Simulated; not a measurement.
# AgNb3, r2SCAN: a self-consistent calculation at fixed positions

Program: an electronic-structure code (development build), plane waves with its own PAW datasets. The cell is a known structure type with other elements put in, at an estimated volume. It was generated, and needn't be a real material.

## Input

Lengths are in Å, energies in eV and positions fractional. Keys for the starting density, mixing and convergence are left out.

```yaml
crystal:
  lattice:
    - [5.0050731, 0.0, 0.0]
    - [0.0, 5.0050731, 0.0]
    - [0.0, 0.0, 5.0050731]
  atoms:
    - { symbol: Ag, position: [0.0, 0.0, 0.0] }
    - { symbol: Nb, position: [0.5, 0.0, 0.5] }
    - { symbol: Nb, position: [0.0, 0.5, 0.5] }
    - { symbol: Nb, position: [0.5, 0.5, 0.0] }
kpoints:
  mp_grid: { grid: [4, 4, 4], shift: [0.0, 0.0, 0.0] }
magnetization:
  spin_polarized: false
scf:
  occupations: { method: tetrahedron }
  lower_state_search: "off"
hamiltonian:
  pseudopotentials: { kind: paw }
  xc: r2scan
basis:
  ecutwfc: 500
```

## Result

- Free energy: -21285.9311 eV per cell, -5321.4828 eV per atom (its zero depends on the PAW datasets)
- Valence electrons: 58
- k-points at the start of the run: 10
- Spin: not polarised

Electrons near each atom are the smooth valence density's integral over a sphere (radii in Å: Ag 1.40, Nb 1.40). The spheres may overlap, only waves up to 11 Å⁻¹ are summed, and the values aren't ionic charges.

| Atom | Electrons |
|---|---|
| Ag 1 | 17.82 |
| Nb 2 | 10.70 |
| Nb 3 | 10.70 |
| Nb 4 | 10.70 |

Long-wave Fourier components of the smooth valence density, as its integral over the cell times exp(-iG·r), in electrons:

| h k l | d, Å | Re | Im |
|---|---|---|---|
| 0 0 1 | 5.005 | 6.30 | 0.00 |
| 0 1 0 | 5.005 | 6.30 | 0.00 |
| 1 0 0 | 5.005 | 6.30 | 0.00 |
| 0 1 1 | 3.539 | 6.32 | 0.00 |
| 0 1 -1 | 3.539 | 6.32 | 0.00 |
| 1 0 1 | 3.539 | 6.32 | 0.00 |
| 1 0 -1 | 3.539 | 6.32 | 0.00 |
| 1 1 0 | 3.539 | 6.32 | 0.00 |
| 1 -1 0 | 3.539 | 6.32 | 0.00 |
| 1 1 1 | 2.890 | 31.2 | 0.00 |
| 1 1 -1 | 2.890 | 31.2 | 0.00 |
| 1 -1 1 | 2.890 | 31.2 | 0.00 |
| 1 -1 -1 | 2.890 | 31.2 | 0.00 |
| 0 0 2 | 2.502 | 26.8 | 0.00 |

This state isn't known to be the ground state.
